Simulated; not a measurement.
# F6NiMn, r2SCAN with spin-orbit coupling: a self-consistent calculation at fixed positions

Program: an electronic-structure code (development build), plane waves with its own PAW datasets. The cell is a known structure type with other elements put in, at an estimated volume. It was generated, and needn't be a real material.

## Input

Lengths are in Å, energies in eV and positions fractional. Keys for the starting density, mixing and convergence are left out.

```yaml
crystal:
  lattice:
    - [2.415512, 4.183783, 0.0]
    - [-2.415512, 4.183783, 0.0]
    - [0.0, -2.789189, 4.358913]
  atoms:
    - { symbol: F, position: [0.244, 0.624, 0.775] }
    - { symbol: F, position: [0.907, 0.244, 0.775] }
    - { symbol: F, position: [0.624, 0.907, 0.775] }
    - { symbol: F, position: [0.756, 0.376, 0.225] }
    - { symbol: F, position: [0.093, 0.756, 0.225] }
    - { symbol: F, position: [0.376, 0.093, 0.225] }
    - { symbol: Ni, position: [0.5, 0.5, 0.5], spin: 2, spin_axis: [0.0, -0.53898, 0.84232] }
    - { symbol: Mn, position: [0.0, 0.0, 0.0], spin: -4.5, spin_axis: [0.0, -0.53898, 0.84232] }
kpoints:
  mp_grid: { grid: [5, 5, 4], shift: [0.5, 0.5, 0.0] }
magnetization:
  noncollinear: true
  spin_orbit: true
scf:
  occupations: { method: fermi_dirac }
hamiltonian:
  pseudopotentials: { kind: paw_fr }
  xc: r2scan
basis:
  ecutwfc: 500
```

## Result

- Free energy: -14607.6219 eV per cell, -1825.9527 eV per atom (its zero depends on the PAW datasets)
- Energy extrapolated to zero smearing: -14607.6218 eV per cell
- Valence electrons: 75
- k-points at the start of the run: 51
- Spin: spinor wavefunctions
- Total spin moment of the cell: about (0.0, 0.5, -0.8) μB

Electrons near each atom are the smooth valence density's integral over a sphere (radii in Å: F 0.96, Ni 1.38, Mn 1.40). The spheres may overlap, only waves up to 11 Å⁻¹ are summed, and the values aren't ionic charges. The spin moments are the program's own, under a smooth weight round each atom that overlaps its neighbours', so an atom can show some of a neighbour's spin and they needn't add up to the total.

| Atom | Electrons | Spin moment (x, y, z), μB |
|---|---|---|
| F 1 | 6.77 | 0.00, 0.09, -0.14 |
| F 2 | 6.77 | 0.00, 0.09, -0.14 |
| F 3 | 6.77 | 0.00, 0.09, -0.14 |
| F 4 | 6.77 | 0.00, 0.09, -0.14 |
| F 5 | 6.77 | 0.00, 0.09, -0.14 |
| F 6 | 6.77 | 0.00, 0.09, -0.14 |
| Ni 7 | 17.46 | 0.00, -0.92, 1.44 |
| Mn 8 | 16.76 | 0.00, 1.38, -2.15 |

Long-wave Fourier components of the smooth valence density, as its integral over the cell times exp(-iG·r), in electrons:

| h k l | d, Å | Re | Im |
|---|---|---|---|
| 0 0 1 | 4.359 | 2.62 | 0.00 |
| 0 1 0 | 3.985 | -1.33 | 0.00 |
| 1 0 0 | 3.985 | -1.33 | 0.00 |
| 1 1 -1 | 3.985 | -1.33 | 0.00 |
| 0 1 -1 | 3.524 | 28.4 | 0.00 |
| 1 0 -1 | 3.524 | 28.4 | 0.00 |
| 1 1 0 | 3.524 | 28.4 | 0.00 |
| 0 1 1 | 2.576 | 19.2 | 0.00 |
| 1 0 1 | 2.576 | 19.2 | 0.00 |
| 1 1 -2 | 2.576 | 19.2 | 0.00 |
| 1 -1 0 | 2.416 | 6.89 | 0.00 |
| 1 2 -1 | 2.416 | 6.89 | 0.00 |
| 2 1 -1 | 2.416 | 6.89 | 0.00 |
| 0 1 -2 | 2.218 | -3.88 | 0.00 |

This state isn't known to be the ground state.
